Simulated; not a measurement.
# Sn2K4Cl12Ni12Mo4, PBE: a self-consistent calculation at fixed positions

Program: an electronic-structure code (development build), plane waves with its own PAW datasets. The cell is a stack of two films. It was generated, and needn't be a real material.

## Input

Lengths are in Å, energies in eV and positions fractional. Keys for the starting density, mixing and convergence are left out.

```yaml
crystal:
  lattice:
    - [6.595796, -0.006211, 0.011851]
    - [3.225829, -6.118856, 0.042351]
    - [0.03238, -0.109573, 18.262869]
  atoms:
    - { symbol: Sn, position: [0.10426, 0.901176, 0.173173] }
    - { symbol: Sn, position: [0.453243, 0.226782, 0.523049] }
    - { symbol: K, position: [0.442289, 0.227292, 0.259815] }
    - { symbol: K, position: [0.766458, 0.567247, 0.608965] }
    - { symbol: K, position: [0.777336, 0.565039, 0.085446] }
    - { symbol: K, position: [0.108163, 0.898514, 0.435545] }
    - { symbol: Cl, position: [0.953401, 0.223809, 0.260901] }
    - { symbol: Cl, position: [0.272922, 0.559612, 0.605059] }
    - { symbol: Cl, position: [0.269043, 0.066755, 0.085257] }
    - { symbol: Cl, position: [0.602624, 0.396866, 0.435815] }
    - { symbol: Cl, position: [0.268152, 0.565705, 0.088929] }
    - { symbol: Cl, position: [0.610339, 0.895812, 0.43758] }
    - { symbol: Cl, position: [0.949124, 0.731717, 0.259725] }
    - { symbol: Cl, position: [0.281035, 0.06675, 0.608941] }
    - { symbol: Cl, position: [0.434204, 0.737507, 0.259201] }
    - { symbol: Cl, position: [0.764875, 0.066752, 0.607101] }
    - { symbol: Cl, position: [0.783881, 0.062546, 0.088761] }
    - { symbol: Cl, position: [0.114981, 0.401233, 0.433556] }
    - { symbol: Ni, position: [0.76502, 0.218961, 0.825964] }
    - { symbol: Ni, position: [0.111446, 0.482876, 0.956515] }
    - { symbol: Ni, position: [0.595672, 0.583001, 0.7592] }
    - { symbol: Ni, position: [0.937074, 0.848931, 0.892115] }
    - { symbol: Ni, position: [0.214258, 0.531849, 0.73465] }
    - { symbol: Ni, position: [0.566338, 0.803055, 0.865713] }
    - { symbol: Ni, position: [0.393455, 0.162774, 0.801777] }
    - { symbol: Ni, position: [0.734382, 0.430613, 0.931524] }
    - { symbol: Ni, position: [0.978281, 0.487236, 0.834489] }
    - { symbol: Ni, position: [0.323025, 0.745581, 0.96782] }
    - { symbol: Ni, position: [0.174058, 0.901109, 0.792384] }
    - { symbol: Ni, position: [0.52936, 0.166604, 0.922834] }
    - { symbol: Mo, position: [0.008301, 0.266315, 0.726239] }
    - { symbol: Mo, position: [0.356311, 0.532508, 0.857405] }
    - { symbol: Mo, position: [0.798409, 0.848323, 0.767623] }
    - { symbol: Mo, position: [0.151571, 0.115182, 0.902074] }
kpoints:
  mp_grid: { grid: [3, 3, 1], shift: [0.5, 0.0, 0.5] }
magnetization:
  spin_polarized: false
scf:
  occupations: { method: fermi_dirac, width: 0.0888 }
  lower_state_search: "off"
hamiltonian:
  pseudopotentials: { kind: paw }
  xc: pbe
basis:
  ecutwfc: 420
```

## Result

- Free energy: -121066.9952 eV per cell, -3560.7940 eV per atom (its zero depends on the PAW datasets)
- Energy extrapolated to zero smearing: -121066.6884 eV per cell
- Valence electrons: 420
- k-points at the start of the run: 5
- Spin: not polarised

Electrons near each atom are the smooth valence density's integral over a sphere (radii in Å: Sn 1.40, K 1.40, Cl 1.28, Ni 1.38, Mo 1.40). The spheres may overlap, only waves up to 11 Å⁻¹ are summed, and the values aren't ionic charges.

| Atom | Electrons |
|---|---|
| Sn 1 | 12.23 |
| Sn 2 | 12.27 |
| K 3 | 7.78 |
| K 4 | 7.88 |
| K 5 | 7.83 |
| K 6 | 7.77 |
| Cl 7 | 6.19 |
| Cl 8 | 6.24 |
| Cl 9 | 6.20 |
| Cl 10 | 6.22 |
| Cl 11 | 6.20 |
| Cl 12 | 6.19 |
| Cl 13 | 6.21 |
| Cl 14 | 6.23 |
| Cl 15 | 6.20 |
| Cl 16 | 6.24 |
| Cl 17 | 6.22 |
| Cl 18 | 6.19 |
| Ni 19 | 17.84 |
| Ni 20 | 17.51 |
| Ni 21 | 17.63 |
| Ni 22 | 17.70 |
| Ni 23 | 17.64 |
| Ni 24 | 17.79 |
| Ni 25 | 17.77 |
| Ni 26 | 17.57 |
| Ni 27 | 17.98 |
| Ni 28 | 17.49 |
| Ni 29 | 17.79 |
| Ni 30 | 17.53 |
| Mo 31 | 12.50 |
| Mo 32 | 12.77 |
| Mo 33 | 12.50 |
| Mo 34 | 12.56 |

Long-wave Fourier components of the smooth valence density, as its integral over the cell times exp(-iG·r), in electrons:

| h k l | d, Å | Re | Im |
|---|---|---|---|
| 0 0 1 | 18.262 | 105 | 147 |
| 0 0 2 | 9.131 | -36.3 | 107 |
| 0 1 0 | 6.115 | -17.3 | 0.38 |
| 0 0 3 | 6.087 | -76.5 | 23.1 |
| 1 0 0 | 5.832 | 3.29 | -24.1 |
| 0 1 1 | 5.820 | -2.65 | -7.20 |
| 1 1 0 | 5.779 | 7.18 | 8.91 |
| 0 1 -1 | 5.778 | -14.8 | 43.6 |
| 1 0 -1 | 5.559 | 15.4 | -0.46 |
| 1 0 1 | 5.551 | 8.91 | -9.27 |
| 1 1 1 | 5.524 | 12.7 | -22.4 |
| 1 1 -1 | 5.496 | 10.2 | 2.94 |
| 0 1 2 | 5.109 | -1.87 | -11.9 |
| 0 1 -2 | 5.053 | -7.61 | -6.81 |

This state isn't known to be the ground state.
